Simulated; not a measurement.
# TeGa, a composed functional: a self-consistent calculation at fixed positions

Program: an electronic-structure code (development build), plane waves with its own PAW datasets. The system is an isolated atom, molecule or cluster in a periodic box.

## Input

Lengths are in Å, energies in eV and positions fractional. Keys for the starting density, mixing and convergence are left out.

```yaml
crystal:
  lattice:
    - [10.835637, 0.0, 0.0]
    - [0.0, 9.779592, 0.0]
    - [0.0, 0.0, 11.189366]
  atoms:
    - { symbol: Te, position: [0.675635, 0.321217, 0.052403] }
    - { symbol: Ga, position: [0.901677, 0.179987, 0.939766] }
kpoints:
  mp_grid: { grid: [1, 1, 1], shift: [0.0, 0.0, 0.0] }
magnetization:
  spin_polarized: false
scf:
  occupations: { method: fermi_dirac }
  lower_state_search: "off"
hamiltonian:
  pseudopotentials: { kind: paw }
  xc: { exchange: { rpbe: 0.13, slater: 0.87 }, correlation: lyp }
basis:
  ecutwfc: 420
```

## Result

- Free energy: -10476.4634 eV per cell, -5238.2317 eV per atom (its zero depends on the PAW datasets)
- Energy extrapolated to zero smearing: -10476.3406 eV per cell
- Valence electrons: 29
- k-points at the start of the run: 1
- Spin: not polarised

Electrons near each atom are the smooth valence density's integral over a sphere (radii in Å: Te 1.40, Ga 1.40). The spheres may overlap, only waves up to 11 Å⁻¹ are summed, and the values aren't ionic charges.

| Atom | Electrons |
|---|---|
| Te 1 | 13.91 |
| Ga 2 | 11.46 |

Long-wave Fourier components of the smooth valence density, as its integral over the cell times exp(-iG·r), in electrons:

| h k l | d, Å | Re | Im |
|---|---|---|---|
| 0 0 1 | 11.189 | 26.1 | -0.44 |
| 1 0 0 | 10.836 | 3.06 | 20.9 |
| 0 1 0 | 9.780 | -1.39 | -24.8 |
| 1 0 1 | 7.784 | 4.47 | 24.6 |
| 1 0 -1 | 7.784 | 1.04 | 13.1 |
| 0 1 1 | 7.364 | -1.54 | -18.5 |
| 0 1 -1 | 7.364 | -0.98 | -26.3 |
| 1 1 0 | 7.260 | 24.8 | -5.53 |
| 1 -1 0 | 7.260 | -11.0 | 0.10 |
| 1 1 1 | 6.090 | 24.6 | -5.75 |
| 1 1 -1 | 6.090 | 20.2 | -4.24 |
| 1 -1 1 | 6.090 | -17.6 | 2.12 |
| 1 -1 -1 | 6.090 | -2.25 | -1.95 |
| 0 0 2 | 5.595 | 18.9 | -0.45 |

This state isn't known to be the ground state.
